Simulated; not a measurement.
# Sb2Te4Ni4, r2SCAN: a self-consistent calculation at fixed positions

Program: an electronic-structure code (development build), plane waves with its own PAW datasets. The cell is strained, with displaced atoms. It was generated, and needn't be a real material.

## Input

Lengths are in Å, energies in eV and positions fractional. Keys for the starting density, mixing and convergence are left out.

```yaml
crystal:
  lattice:
    - [3.901801, 0.023877, -0.056296]
    - [-1.930222, 3.213618, 0.102606]
    - [-0.225501, 0.344393, 14.955371]
  atoms:
    - { symbol: Sb, position: [0.340081, 0.646564, 0.254344] }
    - { symbol: Sb, position: [0.677288, 0.348206, 0.745685] }
    - { symbol: Te, position: [0.364232, 0.67174, 0.592086] }
    - { symbol: Te, position: [0.647591, 0.350934, 0.108159] }
    - { symbol: Te, position: [0.382872, 0.653712, 0.915269] }
    - { symbol: Te, position: [0.664333, 0.327179, 0.411427] }
    - { symbol: Ni, position: [0.005891, 0.911348, 0.164918] }
    - { symbol: Ni, position: [0.964416, 0.922617, 0.666492] }
    - { symbol: Ni, position: [0.039347, 0.044686, 0.32705] }
    - { symbol: Ni, position: [0.062878, 0.022857, 0.83566] }
kpoints:
  mp_grid: { grid: [5, 6, 2], shift: [0.0, 0.5, 0.5] }
magnetization:
  spin_polarized: false
scf:
  occupations: { method: fermi_dirac }
  lower_state_search: "off"
hamiltonian:
  pseudopotentials: { kind: paw }
  xc: r2scan
basis:
  ecutwfc: 500
```

## Result

- Free energy: -64357.3969 eV per cell, -6435.7397 eV per atom (its zero depends on the PAW datasets)
- Energy extrapolated to zero smearing: -64357.3290 eV per cell
- Valence electrons: 166
- k-points at the start of the run: 30
- Spin: not polarised

Electrons near each atom are the smooth valence density's integral over a sphere (radii in Å: Sb 1.40, Te 1.40, Ni 1.38). The spheres may overlap, only waves up to 11 Å⁻¹ are summed, and the values aren't ionic charges.

| Atom | Electrons |
|---|---|
| Sb 1 | 13.54 |
| Sb 2 | 13.49 |
| Te 3 | 14.30 |
| Te 4 | 14.58 |
| Te 5 | 14.21 |
| Te 6 | 14.22 |
| Ni 7 | 18.74 |
| Ni 8 | 18.49 |
| Ni 9 | 18.39 |
| Ni 10 | 18.13 |

Long-wave Fourier components of the smooth valence density, as its integral over the cell times exp(-iG·r), in electrons:

| h k l | d, Å | Re | Im |
|---|---|---|---|
| 0 0 1 | 14.938 | -0.53 | -1.97 |
| 0 0 2 | 7.469 | -39.3 | -2.42 |
| 0 0 3 | 4.979 | -0.87 | 3.39 |
| 0 0 4 | 3.735 | -38.6 | 4.49 |
| 1 0 0 | 3.357 | 20.4 | -3.48 |
| 1 -1 0 | 3.317 | 32.8 | -13.1 |
| 1 0 -1 | 3.277 | 0.52 | -2.42 |
| 1 0 1 | 3.274 | -1.22 | -4.78 |
| 1 -1 -1 | 3.272 | 7.62 | -5.52 |
| 0 1 0 | 3.223 | 20.1 | 8.13 |
| 1 -1 1 | 3.205 | -0.03 | -2.01 |
| 0 1 1 | 3.181 | -5.09 | 3.65 |
| 0 1 -1 | 3.121 | 3.94 | 0.81 |
| 1 -1 -2 | 3.089 | -13.8 | 7.21 |

This state isn't known to be the ground state.
